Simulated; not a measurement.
# Rh4As8, r2SCAN: a self-consistent calculation at fixed positions

Program: an electronic-structure code (development build), plane waves with its own PAW datasets. The cell is a slab in vacuum. It was generated, and needn't be a real material.

## Input

Lengths are in Å, energies in eV and positions fractional. Keys for the starting density, mixing and convergence are left out.

```yaml
crystal:
  lattice:
    - [6.300405, 0.0, 0.0]
    - [0.02848, -5.438174, 0.0]
    - [0.0, 0.0, 21.56547252]
  atoms:
    - { symbol: Rh, position: [0.987352, 0.002705, 0.46562364] }
    - { symbol: Rh, position: [0.98238, 0.99976, 0.60347269] }
    - { symbol: Rh, position: [0.497955, 0.497264, 0.39731767] }
    - { symbol: Rh, position: [0.4868, 0.505401, 0.53564077] }
    - { symbol: As, position: [0.359072, 0.162929, 0.46569867] }
    - { symbol: As, position: [0.355659, 0.168609, 0.60585144] }
    - { symbol: As, position: [0.634491, 0.827719, 0.46544971] }
    - { symbol: As, position: [0.611828, 0.830779, 0.60582074] }
    - { symbol: As, position: [0.121883, 0.67426, 0.39507619] }
    - { symbol: As, position: [0.121171, 0.664819, 0.53559558] }
    - { symbol: As, position: [0.857761, 0.326738, 0.39414856] }
    - { symbol: As, position: [0.860016, 0.325836, 0.53520935] }
kpoints:
  mp_grid: { grid: [3, 4, 1], shift: [0.0, 0.0, 0.0] }
magnetization:
  spin_polarized: false
scf:
  occupations: { method: fermi_dirac }
  lower_state_search: "off"
hamiltonian:
  pseudopotentials: { kind: paw }
  xc: r2scan
efield:
  axis: 3
  dipole_correction: true
  amplitude: -0.09
basis:
  ecutwfc: 500
```

## Result

- Free energy: -64577.9554 eV per cell, -5381.4963 eV per atom (its zero depends on the PAW datasets)
- Energy extrapolated to zero smearing: -64577.7787 eV per cell
- Valence electrons: 188
- k-points at the start of the run: 7
- Spin: not polarised

Electrons near each atom are the smooth valence density's integral over a sphere (radii in Å: Rh 1.40, As 1.40). The spheres may overlap, only waves up to 11 Å⁻¹ are summed, and the values aren't ionic charges.

| Atom | Electrons |
|---|---|
| Rh 1 | 16.55 |
| Rh 2 | 16.23 |
| Rh 3 | 16.22 |
| Rh 4 | 16.47 |
| As 5 | 14.11 |
| As 6 | 14.01 |
| As 7 | 14.17 |
| As 8 | 14.04 |
| As 9 | 13.97 |
| As 10 | 14.15 |
| As 11 | 14.02 |
| As 12 | 14.19 |

Long-wave Fourier components of the smooth valence density, as the integral over the cell of the density times exp(-iG·r), in electrons:

| h k l | d, Å | Re | Im |
|---|---|---|---|
| 0 0 1 | 21.566 | -165 | 0.47 |
| 0 0 2 | 10.783 | 105 | -0.67 |
| 0 0 3 | 7.189 | -34.4 | 0.52 |
| 1 0 0 | 6.300 | 0.34 | 1.42 |
| 1 0 1 | 6.048 | 0.64 | -4.44 |
| 1 0 -1 | 6.048 | -1.48 | 2.01 |
| 1 0 2 | 5.440 | -1.04 | 4.90 |
| 1 0 -2 | 5.440 | 2.27 | -3.47 |
| 0 1 0 | 5.438 | 0.97 | 0.08 |
| 0 0 4 | 5.391 | -19.0 | -0.18 |
| 0 1 1 | 5.273 | -1.01 | 20.5 |
| 0 1 -1 | 5.273 | -0.57 | -20.8 |
| 0 1 2 | 4.856 | 0.65 | -27.5 |
| 0 1 -2 | 4.856 | 0.07 | 28.0 |

This state isn't known to be the ground state.
